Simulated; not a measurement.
# Te, r2SCAN: a self-consistent calculation at fixed positions

Program: an electronic-structure code (development build), plane waves with its own PAW datasets. The system is an isolated atom, molecule or cluster in a periodic box.

## Input

Lengths are in Å, energies in eV and positions fractional. Keys for the starting density, mixing and convergence are left out.

```yaml
crystal:
  lattice:
    - [8.469454, 0.0, 0.0]
    - [0.0, 8.510745, 0.0]
    - [0.0, 0.0, 8.698119]
  atoms:
    - { symbol: Te, position: [0.107254, 0.997607, 0.709972] }
kpoints:
  mp_grid: { grid: [1, 1, 1], shift: [0.0, 0.0, 0.0] }
magnetization:
  spin_polarized: false
scf:
  occupations: { method: fermi_dirac }
  lower_state_search: "off"
hamiltonian:
  pseudopotentials: { kind: paw }
  xc: r2scan
basis:
  ecutwfc: 500
```

## Result

- Free energy: -6991.7578 eV per cell, -6991.7578 eV per atom (its zero depends on the PAW datasets)
- Energy extrapolated to zero smearing: -6991.5668 eV per cell
- Valence electrons: 16
- k-points at the start of the run: 1
- Spin: not polarised

Electrons near each atom are the smooth valence density's integral over a sphere (radii in Å: Te 1.40). The spheres may overlap, only waves up to 11 Å⁻¹ are summed, and the values aren't ionic charges.

| Atom | Electrons |
|---|---|
| Te 1 | 13.81 |

Long-wave Fourier components of the smooth valence density, as its integral over the cell times exp(-iG·r), in electrons:

| h k l | d, Å | Re | Im |
|---|---|---|---|
| 0 0 1 | 8.698 | -3.68 | 14.3 |
| 0 1 0 | 8.511 | 14.7 | 0.22 |
| 1 0 0 | 8.470 | 11.5 | -9.19 |
| 0 1 1 | 6.083 | -3.60 | 13.2 |
| 0 1 -1 | 6.083 | -3.21 | -13.3 |
| 1 0 1 | 6.068 | 5.61 | 12.5 |
| 1 0 -1 | 6.068 | -10.9 | -8.22 |
| 1 1 0 | 6.003 | 10.8 | -8.35 |
| 1 -1 0 | 6.003 | 10.5 | -8.66 |
| 1 1 1 | 4.941 | 5.04 | 11.7 |
| 1 1 -1 | 4.941 | -10.0 | -7.80 |
| 1 -1 1 | 4.941 | 5.39 | 11.5 |
| 1 -1 -1 | 4.941 | -10.3 | -7.49 |
| 0 0 2 | 4.349 | -10.5 | -5.78 |

This state isn't known to be the ground state.
